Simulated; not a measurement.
# As2S2Lu2Sn, revPBE0: a self-consistent calculation at fixed positions

Program: an electronic-structure code (development build), plane waves with its own PAW datasets. The cell is a crystal's, with a point defect. It was generated, and needn't be a real material.

## Input

Lengths are in Å, energies in eV and positions fractional. Keys for the starting density, mixing and convergence are left out.

```yaml
crystal:
  lattice:
    - [4.115546, 0.094576, 0.120301]
    - [0.094576, 4.198683, -0.016442]
    - [0.262161, -0.035831, 9.117339]
  atoms:
    - { symbol: As, position: [0.981238, 0.488421, 0.624845] }
    - { symbol: As, position: [0.477689, 0.967328, 0.378559] }
    - { symbol: S, position: [0.981902, 0.977044, 0.00252] }
    - { symbol: S, position: [0.478107, 0.471935, 0.009124] }
    - { symbol: Lu, position: [0.999229, 0.486458, 0.295814] }
    - { symbol: Lu, position: [0.514892, 0.991981, 0.70179] }
    - { symbol: Sn, position: [0.579386, 0.913778, 0.092798] }
kpoints:
  mp_grid: { grid: [3, 3, 1], shift: [0, 0, 0] }
magnetization:
  spin_polarized: false
scf:
  occupations: { method: fermi_dirac }
hamiltonian:
  pseudopotentials: { kind: paw }
  xc: revpbe0
total_charge: -1
basis:
  ecutwfc: 420
```

## Result

The hybrid ran on the mesh above. Its free energy and density were then corrected to a 5×4×2 mesh, by adding the change that a revPBE run showed between the two meshes.

- Free energy: -47020.4203 eV per cell, -6717.2029 eV per atom (its zero depends on the PAW datasets)
- Valence electrons: 107
- k-points at the start of the run: 5
- Spin: not polarised

Electrons near each atom are the smooth valence density's integral over a sphere (radii in Å: As 1.40, S 1.32, Lu 1.40, Sn 1.40). The spheres may overlap, only waves up to 11 Å⁻¹ are summed, and the values aren't ionic charges.

| Atom | Electrons |
|---|---|
| As 1 | 14.16 |
| As 2 | 14.22 |
| S 3 | 6.30 |
| S 4 | 5.85 |
| Lu 5 | 22.75 |
| Lu 6 | 22.68 |
| Sn 7 | 13.61 |

Long-wave Fourier components of the smooth valence density, as its integral over the cell times exp(-iG·r), in electrons:

| h k l | d, Å | Re | Im |
|---|---|---|---|
| 0 0 1 | 9.105 | -12.4 | -7.40 |
| 0 0 2 | 4.553 | -20.8 | -11.0 |
| 0 1 0 | 4.195 | 8.36 | 6.04 |
| 1 0 0 | 4.107 | -8.51 | 6.49 |
| 1 0 1 | 3.828 | -7.90 | -12.3 |
| 0 1 -1 | 3.825 | 4.16 | -13.1 |
| 0 1 1 | 3.796 | 9.07 | 19.3 |
| 1 0 -1 | 3.665 | -5.23 | 18.9 |
| 1 0 2 | 3.142 | 3.68 | 6.10 |
| 0 1 -2 | 3.100 | 1.12 | 7.62 |
| 0 1 2 | 3.070 | 5.76 | -3.17 |
| 0 0 3 | 3.035 | 44.9 | -8.65 |
| 1 1 0 | 3.005 | -56.4 | -4.89 |
| 1 0 -2 | 2.965 | -10.3 | -5.76 |

This state isn't known to be the ground state.
